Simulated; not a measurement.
# Ga2Pt2Mn2, PBEsol with spin-orbit coupling: a self-consistent calculation at fixed positions

Program: an electronic-structure code (development build), plane waves with its own PAW datasets. The cell is strained, with displaced atoms. It was generated, and needn't be a real material.

## Input

Lengths are in Å, energies in eV and positions fractional. Keys for the starting density, mixing and convergence are left out.

```yaml
crystal:
  lattice:
    - [4.586639, -0.010493, -0.130785]
    - [-2.302406, 3.807224, 0.112187]
    - [-0.168497, 0.069615, 5.534875]
  atoms:
    - { symbol: Ga, position: [0.308992, 0.651875, 0.760605] }
    - { symbol: Ga, position: [0.656381, 0.317525, 0.24427] }
    - { symbol: Pt, position: [0.303092, 0.637299, 0.241756] }
    - { symbol: Pt, position: [0.695923, 0.339303, 0.74598] }
    - { symbol: Mn, position: [0.924741, 0.951776, 0.002093], spin: 4.5, spin_axis: [0.99959, -0.00229, -0.0285] }
    - { symbol: Mn, position: [0.972178, 0.962823, 0.503311], spin: 4.5, spin_axis: [0.99959, -0.00229, -0.0285] }
kpoints:
  mp_grid: { grid: [5, 5, 3], shift: [0.5, 0.0, 0.0] }
magnetization:
  noncollinear: true
  spin_orbit: true
scf:
  occupations: { method: fermi_dirac }
hamiltonian:
  pseudopotentials: { kind: paw_fr }
  xc: pbesol
basis:
  ecutwfc: 420
```

## Result

- Free energy: -40061.5230 eV per cell, -6676.9205 eV per atom (its zero depends on the PAW datasets)
- Energy extrapolated to zero smearing: -40061.4741 eV per cell
- Valence electrons: 92
- k-points at the start of the run: 75
- Spin: spinor wavefunctions
- Total spin moment of the cell: about (6.7, 0.2, -4.0) μB

Electrons near each atom are the smooth valence density's integral over a sphere (radii in Å: Ga 1.40, Pt 1.40, Mn 1.40). The spheres may overlap, only waves up to 11 Å⁻¹ are summed, and the values aren't ionic charges. The spin moments are the program's own, under a smooth weight round each atom that overlaps its neighbours', so an atom can show some of a neighbour's spin and they needn't add up to the total.

| Atom | Electrons | Spin moment (x, y, z), μB |
|---|---|---|
| Ga 1 | 12.27 | -0.03, 0.00, 0.02 |
| Ga 2 | 12.21 | -0.03, 0.00, 0.01 |
| Pt 3 | 17.01 | 0.08, 0.00, -0.05 |
| Pt 4 | 17.05 | 0.11, 0.00, -0.06 |
| Mn 5 | 14.19 | 2.96, 0.03, -1.78 |
| Mn 6 | 14.09 | 3.04, 0.19, -1.77 |

Long-wave Fourier components of the smooth valence density, as the integral over the cell of the density times exp(-iG·r), in electrons:

| h k l | d, Å | Re | Im |
|---|---|---|---|
| 0 0 1 | 5.527 | 1.59 | 0.10 |
| 1 -1 0 | 3.930 | -2.53 | 2.24 |
| 1 0 0 | 3.917 | 4.05 | 6.44 |
| 0 1 0 | 3.801 | -2.91 | 4.13 |
| 1 -1 -1 | 3.303 | -4.21 | 5.00 |
| 1 0 -1 | 3.254 | 3.75 | 0.03 |
| 0 1 1 | 3.169 | 1.23 | 1.49 |
| 1 0 1 | 3.141 | -6.46 | 3.72 |
| 1 -1 1 | 3.111 | 2.17 | 1.95 |
| 0 1 -1 | 3.096 | -2.89 | 1.74 |
| 0 0 2 | 2.763 | -17.5 | -1.68 |
| 1 -1 -2 | 2.331 | 35.4 | 0.66 |
| 1 0 -2 | 2.299 | 26.9 | 6.29 |
| 2 -1 0 | 2.290 | 45.4 | 6.91 |

This state isn't known to be the ground state.
